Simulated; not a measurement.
# Pb2Pt4O8, PBE: a self-consistent calculation at fixed positions

Program: an electronic-structure code (development build), plane waves with its own PAW datasets. The cell is disordered. It was generated, and needn't be a real material.

## Input

Lengths are in Å, energies in eV and positions fractional. Keys for the starting density, mixing and convergence are left out.

```yaml
crystal:
  lattice:
    - [5.446972, 0.626252, -0.727672]
    - [0.588396, 6.296635, 0.670246]
    - [-0.34386, -0.716399, 6.11448]
  atoms:
    - { symbol: Pb, position: [0.459672, 0.472402, 0.047906] }
    - { symbol: Pb, position: [0.79565, 0.246084, 0.46861] }
    - { symbol: Pt, position: [0.024519, 0.756528, 0.19335] }
    - { symbol: Pt, position: [0.691509, 0.922404, 0.770171] }
    - { symbol: Pt, position: [0.199867, 0.802471, 0.697901] }
    - { symbol: Pt, position: [0.30977, 0.085744, 0.377927] }
    - { symbol: O, position: [0.212883, 0.251726, 0.717448] }
    - { symbol: O, position: [0.587412, 0.799141, 0.229453] }
    - { symbol: O, position: [0.841713, 0.202256, 0.00669] }
    - { symbol: O, position: [0.558166, 0.07676, 0.095777] }
    - { symbol: O, position: [0.303852, 0.497969, 0.467565] }
    - { symbol: O, position: [0.185927, 0.094433, 0.975943] }
    - { symbol: O, position: [0.939716, 0.556323, 0.820951] }
    - { symbol: O, position: [0.577436, 0.655259, 0.500963] }
kpoints:
  mp_grid: { grid: [4, 3, 3], shift: [0.0, 0.0, 0.5] }
magnetization:
  spin_polarized: false
scf:
  occupations: { method: fermi_dirac, width: 0.012 }
  lower_state_search: "off"
hamiltonian:
  pseudopotentials: { kind: paw }
  xc: pbe
basis:
  ecutwfc: 420
```

## Result

- Free energy: -78413.6636 eV per cell, -5600.9760 eV per atom (its zero depends on the PAW datasets)
- Energy extrapolated to zero smearing: -78413.6596 eV per cell
- Valence electrons: 148
- k-points at the start of the run: 19
- Spin: not polarised

Electrons near each atom are the smooth valence density's integral over a sphere (radii in Å: Pb 1.40, Pt 1.40, O 0.95). The spheres may overlap, only waves up to 11 Å⁻¹ are summed, and the values aren't ionic charges.

| Atom | Electrons |
|---|---|
| Pb 1 | 11.84 |
| Pb 2 | 11.84 |
| Pt 3 | 16.53 |
| Pt 4 | 16.58 |
| Pt 5 | 16.55 |
| Pt 6 | 16.62 |
| O 7 | 5.30 |
| O 8 | 5.32 |
| O 9 | 5.32 |
| O 10 | 5.37 |
| O 11 | 5.30 |
| O 12 | 5.24 |
| O 13 | 5.28 |
| O 14 | 5.29 |

Long-wave Fourier components of the smooth valence density, as the integral over the cell of the density times exp(-iG·r), in electrons:

| h k l | d, Å | Re | Im |
|---|---|---|---|
| 0 1 0 | 6.243 | 20.9 | 11.5 |
| 0 0 1 | 6.042 | -2.61 | 0.49 |
| 1 0 0 | 5.322 | -3.67 | -10.3 |
| 1 1 0 | 4.494 | 2.60 | 8.37 |
| 1 0 -1 | 4.458 | 6.28 | 3.34 |
| 0 1 1 | 4.392 | -8.68 | 6.78 |
| 0 1 -1 | 4.293 | 3.65 | -0.24 |
| 1 1 -1 | 3.900 | -0.89 | 15.6 |
| 1 -1 0 | 3.716 | -3.41 | -6.76 |
| 1 0 1 | 3.649 | 0.11 | 13.0 |
| 1 -1 -1 | 3.406 | 22.4 | 5.01 |
| 1 1 1 | 3.369 | 0.24 | 11.6 |
| 0 2 0 | 3.121 | -10.2 | -4.95 |
| 0 0 2 | 3.021 | -6.48 | -2.44 |

This state isn't known to be the ground state.
